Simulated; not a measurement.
# Se4CrNb2, PBE with spin-orbit coupling: a self-consistent calculation at fixed positions

Program: an electronic-structure code (development build), plane waves with its own PAW datasets. The cell matches entry 1527788 of the Crystallography Open Database, at 0.981 times its volume per atom.

## Input

Lengths are in Å, energies in eV and positions fractional. Keys for the starting density, mixing and convergence are left out.

```yaml
crystal:
  lattice:
    - [0.0, 3.458725, 0.0]
    - [3.948799, -1.729362, 5.459579]
    - [3.021312, 0.0, -5.459579]
  atoms:
    - { symbol: Se, position: [0.6353, 0.2706, 0.9746] }
    - { symbol: Se, position: [0.3647, 0.7294, 0.0254] }
    - { symbol: Cr, position: [0.0, 0.0, 0.0] }
    - { symbol: Se, position: [0.899, 0.798, 0.554] }
    - { symbol: Se, position: [0.101, 0.202, 0.446] }
    - { symbol: Nb, position: [0.2575, 0.515, 0.32] }
    - { symbol: Nb, position: [0.7425, 0.485, 0.68] }
kpoints:
  mp_grid: { grid: [5, 3, 3], shift: [0.0, 0.0, 0.5] }
magnetization:
  noncollinear: true
  spin_orbit: true
scf:
  occupations: { method: fermi_dirac, width: 0.0208 }
hamiltonian:
  pseudopotentials: { kind: paw_fr }
  xc: pbe
basis:
  ecutwfc: 420
```

## Result

- Free energy: -34365.7171 eV per cell, -4909.3882 eV per atom (its zero depends on the PAW datasets)
- Energy extrapolated to zero smearing: -34365.7122 eV per cell
- Valence electrons: 104
- k-points at the start of the run: 23
- Spin: spinor wavefunctions, with every site's spin moment under 0.01 μB

Electrons near each atom are the smooth valence density's integral over a sphere (radii in Å: Se 1.40, Cr 1.40, Nb 1.40). The spheres may overlap, only waves up to 11 Å⁻¹ are summed, and the values aren't ionic charges.

| Atom | Electrons |
|---|---|
| Se 1 | 15.18 |
| Se 2 | 15.18 |
| Cr 3 | 13.40 |
| Se 4 | 15.32 |
| Se 5 | 15.32 |
| Nb 6 | 11.52 |
| Nb 7 | 11.52 |

Long-wave Fourier components of the smooth valence density, as its integral over the cell times exp(-iG·r), in electrons:

| h k l | d, Å | Re | Im |
|---|---|---|---|
| 0 1 0 | 6.099 | -4.31 | 0.00 |
| 0 0 1 | 5.648 | 4.43 | 0.00 |
| 0 1 -1 | 5.460 | 12.4 | 0.00 |
| 0 1 1 | 3.473 | 4.85 | 0.00 |
| 0 2 -1 | 3.342 | 7.34 | 0.00 |
| 1 0 0 | 3.328 | 12.6 | 0.00 |
| 1 -1 0 | 3.328 | 12.6 | 0.00 |
| 0 1 -2 | 3.117 | 1.55 | 0.00 |
| 0 2 0 | 3.049 | -16.4 | 0.00 |
| 1 -1 1 | 3.025 | -1.87 | 0.00 |
| 1 0 -1 | 3.025 | -1.87 | 0.00 |
| 0 0 2 | 2.824 | 37.1 | 0.00 |
| 1 0 1 | 2.732 | -37.1 | 0.00 |
| 1 -1 -1 | 2.732 | -37.1 | 0.00 |

A later search on this cell and these settings reached a state 117 meV per atom lower, so the state above isn't the ground state.
